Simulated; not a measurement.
# Cs2Ir2Cd2Te6, PBE: a self-consistent calculation at fixed positions

Program: an electronic-structure code (development build), plane waves with its own PAW datasets. The cell is a known structure type with other elements put in, at an estimated volume. It was generated, and needn't be a real material.

## Input

Lengths are in Å, energies in eV and positions fractional. Keys for the starting density, mixing and convergence are left out.

```yaml
crystal:
  lattice:
    - [4.351358, 0.0, 0.0]
    - [2.175679, -8.244962, 0.0]
    - [0.0, 0.0, -11.428679]
  atoms:
    - { symbol: Cs, position: [0.74838, 0.50324, 0.25] }
    - { symbol: Cs, position: [0.25162, 0.49676, 0.75] }
    - { symbol: Ir, position: [0.0, 0.0, 0.5] }
    - { symbol: Ir, position: [0.0, 0.0, 0.0] }
    - { symbol: Cd, position: [0.45883, 0.08234, 0.25] }
    - { symbol: Cd, position: [0.54117, 0.91766, 0.75] }
    - { symbol: Te, position: [0.37814, 0.24372, 0.4571] }
    - { symbol: Te, position: [0.62186, 0.75628, 0.9571] }
    - { symbol: Te, position: [0.62186, 0.75628, 0.5429] }
    - { symbol: Te, position: [0.37814, 0.24372, 0.0429] }
    - { symbol: Te, position: [0.0632, 0.8736, 0.25] }
    - { symbol: Te, position: [0.9368, 0.1264, 0.75] }
kpoints:
  mp_grid: { grid: [4, 3, 2], shift: [0.0, 0.5, 0.0] }
magnetization:
  spin_polarized: false
scf:
  occupations: { method: methfessel_paxton, width: 0.0144 }
  lower_state_search: "off"
hamiltonian:
  pseudopotentials: { kind: paw }
  xc: pbe
basis:
  ecutwfc: 420
```

## Result

- Free energy: -93602.7281 eV per cell, -7800.2273 eV per atom (its zero depends on the PAW datasets)
- Energy extrapolated to zero smearing: -93602.7279 eV per cell
- Valence electrons: 188
- k-points at the start of the run: 14
- Spin: not polarised

Electrons near each atom are the smooth valence density's integral over a sphere (radii in Å: Cs 1.40, Ir 1.40, Cd 1.40, Te 1.40). The spheres may overlap, only waves up to 11 Å⁻¹ are summed, and the values aren't ionic charges.

| Atom | Electrons |
|---|---|
| Cs 1 | 6.69 |
| Cs 2 | 6.69 |
| Ir 3 | 15.49 |
| Ir 4 | 15.49 |
| Cd 5 | 18.83 |
| Cd 6 | 18.83 |
| Te 7 | 14.06 |
| Te 8 | 14.06 |
| Te 9 | 14.06 |
| Te 10 | 14.06 |
| Te 11 | 14.10 |
| Te 12 | 14.10 |

Long-wave Fourier components of the smooth valence density, as its integral over the cell times exp(-iG·r), in electrons:

| h k l | d, Å | Re | Im |
|---|---|---|---|
| 0 1 0 | 8.245 | 72.1 | 0.00 |
| 0 1 1 | 6.686 | -12.6 | 0.00 |
| 0 1 -1 | 6.686 | 12.6 | 0.00 |
| 0 0 2 | 5.714 | 0.62 | 0.00 |
| 0 1 2 | 4.697 | -6.99 | 0.00 |
| 0 1 -2 | 4.697 | -6.99 | 0.00 |
| 1 0 0 | 4.207 | -18.0 | 0.00 |
| 1 1 0 | 4.207 | -18.0 | 0.00 |
| 0 2 0 | 4.122 | 3.55 | 0.00 |
| 1 0 1 | 3.948 | -16.2 | 0.00 |
| 1 0 -1 | 3.948 | 16.2 | 0.00 |
| 1 1 1 | 3.948 | 16.2 | 0.00 |
| 1 1 -1 | 3.948 | -16.2 | 0.00 |
| 0 2 1 | 3.878 | -5.25 | 0.00 |

This state isn't known to be the ground state.
